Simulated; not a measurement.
# Cd2Se4O10, RPBE: a self-consistent calculation at fixed positions

Program: an electronic-structure code (development build), plane waves with its own PAW datasets. The cell is disordered. It was generated, and needn't be a real material.

## Input

Lengths are in Å, energies in eV and positions fractional. Keys for the starting density, mixing and convergence are left out.

```yaml
crystal:
  lattice:
    - [6.797064, -1.453615, -0.415328]
    - [0.23033, 6.135848, -1.002331]
    - [-0.17114, 0.259709, 5.645401]
  atoms:
    - { symbol: Cd, position: [0.873981, 0.848761, 0.786663] }
    - { symbol: Cd, position: [0.066051, 0.198175, 0.472172] }
    - { symbol: Se, position: [0.146689, 0.531434, 0.90509] }
    - { symbol: Se, position: [0.387659, 0.955859, 0.619466] }
    - { symbol: Se, position: [0.042929, 0.679675, 0.351099] }
    - { symbol: Se, position: [0.474883, 0.196643, 0.238869] }
    - { symbol: O, position: [0.39647, 0.307648, 0.84965] }
    - { symbol: O, position: [0.588052, 0.520845, 0.715363] }
    - { symbol: O, position: [0.837954, 0.270709, 0.806893] }
    - { symbol: O, position: [0.245299, 0.909454, 0.992657] }
    - { symbol: O, position: [0.748066, 0.460372, 0.444129] }
    - { symbol: O, position: [0.52794, 0.78007, 0.937924] }
    - { symbol: O, position: [0.792061, 0.138562, 0.116035] }
    - { symbol: O, position: [0.390804, 0.742534, 0.233237] }
    - { symbol: O, position: [0.325009, 0.558952, 0.554338] }
    - { symbol: O, position: [0.123796, 0.176577, 0.026972] }
kpoints:
  mp_grid: { grid: [3, 3, 3], shift: [0.0, 0.5, 0.5] }
magnetization:
  spin_polarized: false
scf:
  occupations: { method: gaussian, width: 0.0896 }
  lower_state_search: "off"
hamiltonian:
  pseudopotentials: { kind: paw }
  xc: rpbe
basis:
  ecutwfc: 420
```

## Result

- Free energy: -44079.4308 eV per cell, -2754.9644 eV per atom (its zero depends on the PAW datasets)
- Energy extrapolated to zero smearing: -44079.4090 eV per cell
- Valence electrons: 164
- k-points at the start of the run: 14
- Spin: not polarised

Electrons near each atom are the smooth valence density's integral over a sphere (radii in Å: Cd 1.40, Se 1.40, O 0.95). The spheres may overlap, only waves up to 11 Å⁻¹ are summed, and the values aren't ionic charges.

| Atom | Electrons |
|---|---|
| Cd 1 | 18.42 |
| Cd 2 | 18.44 |
| Se 3 | 14.52 |
| Se 4 | 14.55 |
| Se 5 | 14.64 |
| Se 6 | 14.40 |
| O 7 | 5.29 |
| O 8 | 5.17 |
| O 9 | 5.25 |
| O 10 | 5.34 |
| O 11 | 5.27 |
| O 12 | 5.26 |
| O 13 | 5.27 |
| O 14 | 5.28 |
| O 15 | 5.30 |
| O 16 | 5.33 |

Long-wave Fourier components of the smooth valence density, as its integral over the cell times exp(-iG·r), in electrons:

| h k l | d, Å | Re | Im |
|---|---|---|---|
| 1 0 0 | 6.824 | 13.6 | -23.2 |
| 0 1 0 | 6.085 | 7.06 | -0.90 |
| 0 0 1 | 5.575 | -4.87 | 13.2 |
| 1 -1 0 | 4.993 | -5.73 | -1.89 |
| 1 0 -1 | 4.595 | 1.96 | -0.81 |
| 0 1 -1 | 4.418 | 15.4 | 3.80 |
| 1 1 0 | 4.194 | -5.77 | 5.80 |
| 1 0 1 | 4.084 | -12.1 | 6.20 |
| 0 1 1 | 3.860 | -14.2 | 5.70 |
| 1 -1 1 | 3.763 | -13.2 | 24.8 |
| 1 -1 -1 | 3.677 | 10.5 | -8.10 |
| 1 1 -1 | 3.657 | -1.53 | 22.1 |
| 2 0 0 | 3.412 | 19.6 | 10.1 |
| 2 -1 0 | 3.224 | 17.5 | 30.4 |

This state isn't known to be the ground state.
